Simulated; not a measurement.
# S4CdAl, PBE: a self-consistent calculation at fixed positions

Program: an electronic-structure code (development build), plane waves with its own PAW datasets. The cell is a crystal's, with a point defect. It was generated, and needn't be a real material.

## Input

Lengths are in Å, energies in eV and positions fractional. Keys for the starting density, mixing and convergence are left out.

```yaml
crystal:
  lattice:
    - [-0.103324, 5.485708, -0.185676]
    - [5.657592, -0.103324, 0.14084]
    - [2.646521, 2.863387, -4.941886]
  atoms:
    - { symbol: S, position: [0.319176, 0.357611, 0.804037] }
    - { symbol: S, position: [0.626957, 0.157307, 0.235326] }
    - { symbol: S, position: [0.869142, 0.878174, 0.719449] }
    - { symbol: S, position: [0.146489, 0.663947, 0.238657] }
    - { symbol: Cd, position: [0.516151, 0.447243, 0.04433] }
    - { symbol: Al, position: [0.711187, 0.194999, 0.544779] }
kpoints:
  mp_grid: { grid: [4, 4, 4], shift: [0.0, 0.0, 0.5] }
magnetization:
  spin_polarized: false
scf:
  occupations: { method: methfessel_paxton, width: 0.017 }
  lower_state_search: "off"
hamiltonian:
  pseudopotentials: { kind: paw }
  xc: pbe
basis:
  ecutwfc: 420
```

## Result

- Free energy: -12397.4855 eV per cell, -2066.2476 eV per atom (its zero depends on the PAW datasets)
- Energy extrapolated to zero smearing: -12397.4855 eV per cell
- Valence electrons: 47
- k-points at the start of the run: 32
- Spin: not polarised

Electrons near each atom are the smooth valence density's integral over a sphere (radii in Å: S 1.32, Cd 1.40, Al 1.40). The spheres may overlap, only waves up to 11 Å⁻¹ are summed, and the values aren't ionic charges.

| Atom | Electrons |
|---|---|
| S 1 | 5.11 |
| S 2 | 5.83 |
| S 3 | 5.27 |
| S 4 | 4.99 |
| Cd 5 | 19.47 |
| Al 6 | 2.19 |

Long-wave Fourier components of the smooth valence density, as its integral over the cell times exp(-iG·r), in electrons:

| h k l | d, Å | Re | Im |
|---|---|---|---|
| 0 1 0 | 5.004 | -14.8 | -7.19 |
| 1 0 1 | 4.923 | -16.7 | 4.53 |
| 0 0 1 | 4.906 | 16.1 | -4.55 |
| 0 1 1 | 4.794 | -17.9 | -0.88 |
| 1 0 0 | 4.649 | -16.1 | 1.95 |
| 1 -1 0 | 4.000 | 13.2 | -6.44 |
| 1 1 1 | 3.865 | 14.3 | -3.78 |
| 1 -1 1 | 3.237 | 9.35 | 1.99 |
| 1 1 2 | 3.057 | 13.1 | -14.7 |
| 1 1 0 | 3.016 | 13.8 | 13.4 |
| 1 -1 -1 | 2.980 | 15.0 | -11.9 |
| 1 0 2 | 2.895 | -8.57 | 7.33 |
| 0 1 -1 | 2.893 | -11.8 | -8.46 |
| 0 2 1 | 2.825 | 3.37 | 6.58 |

This state isn't known to be the ground state.
